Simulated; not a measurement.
# Fe2Ti2O6, PBE +U: a self-consistent calculation at fixed positions

Program: an electronic-structure code (development build), plane waves with its own PAW datasets. The cell matches entry 9000912 of the Crystallography Open Database, at 1.046 times its volume per atom.

## Input

Lengths are in Å, energies in eV and positions fractional. Keys for the starting density, mixing and convergence are left out.

```yaml
crystal:
  lattice:
    - [2.58240033, 1.4909447, 4.76555522]
    - [-2.58240033, 1.4909447, 4.76555522]
    - [0.0, -2.98189956, 4.76555522]
  atoms:
    - { symbol: Fe, position: [0.3554, 0.3554, 0.3554], spin: 4.0 }
    - { symbol: Fe, position: [0.6446, 0.6446, 0.6446], spin: -4.0 }
    - { symbol: Ti, position: [0.14638, 0.14638, 0.14638], spin: 1.0 }
    - { symbol: Ti, position: [0.85362, 0.85362, 0.85362], spin: -1.0 }
    - { symbol: O, position: [0.56221, 0.95123, 0.22162] }
    - { symbol: O, position: [0.22162, 0.56221, 0.95123] }
    - { symbol: O, position: [0.95123, 0.22162, 0.56221] }
    - { symbol: O, position: [0.43779, 0.04877, 0.77838] }
    - { symbol: O, position: [0.77838, 0.43779, 0.04877] }
    - { symbol: O, position: [0.04877, 0.77838, 0.43779] }
kpoints:
  mp_grid: { grid: [4, 4, 4], shift: [0.5, 0.5, 0.5] }
magnetization:
  spin_polarized: true
scf:
  occupations: { method: methfessel_paxton, width: 0.276 }
hamiltonian:
  pseudopotentials: { kind: paw }
  xc: pbe
  hubbard:
    projectors: all-electron-ortho-atomic
    sites: [{ species: Ti, l: d, u_eff: 6.01 }]
basis:
  ecutwfc: 420
```

## Result

- Free energy: -17361.8506 eV per cell, -1736.1851 eV per atom (its zero depends on the PAW datasets)
- Energy extrapolated to zero smearing: -17361.8411 eV per cell
- Valence electrons: 92
- k-points at the start of the run: 12
- Spin: collinear
- Total spin moment of the cell: about -8.0 μB

Electrons near each atom are the smooth valence density's integral over a sphere (radii in Å: Fe 1.40, Ti 1.40, O 0.95). The spheres may overlap, only waves up to 11 Å⁻¹ are summed, and the values aren't ionic charges. The spin moments are the program's own, from other spheres that don't overlap.

| Atom | Electrons | Spin moment, μB |
|---|---|---|
| Fe 1 | 15.30 | -3.38 |
| Fe 2 | 15.30 | -3.38 |
| Ti 3 | 11.67 | -0.05 |
| Ti 4 | 11.67 | -0.05 |
| O 5 | 5.75 | -0.08 |
| O 6 | 5.75 | -0.08 |
| O 7 | 5.75 | -0.08 |
| O 8 | 5.75 | -0.08 |
| O 9 | 5.75 | -0.08 |
| O 10 | 5.75 | -0.08 |

Long-wave Fourier components of the smooth valence density, as its integral over the cell times exp(-iG·r), in electrons:

| h k l | d, Å | Re | Im |
|---|---|---|---|
| 1 1 1 | 4.766 | 4.59 | 0.00 |
| 0 1 0 | 4.269 | -3.32 | 0.00 |
| 1 0 0 | 4.269 | -3.32 | 0.00 |
| 0 0 1 | 4.269 | -3.32 | 0.00 |
| 0 1 1 | 3.792 | -13.8 | 0.00 |
| 1 0 1 | 3.792 | -13.8 | 0.00 |
| 1 1 0 | 3.792 | -13.8 | 0.00 |
| 1 2 1 | 2.792 | -28.2 | 0.00 |
| 2 1 1 | 2.792 | -28.2 | 0.00 |
| 1 1 2 | 2.792 | -28.2 | 0.00 |
| 1 -1 0 | 2.582 | 21.5 | 0.00 |
| 0 1 -1 | 2.582 | 21.5 | 0.00 |
| 1 0 -1 | 2.582 | 21.5 | 0.00 |
| 1 2 2 | 2.409 | 0.86 | 0.00 |

This state isn't known to be the ground state.
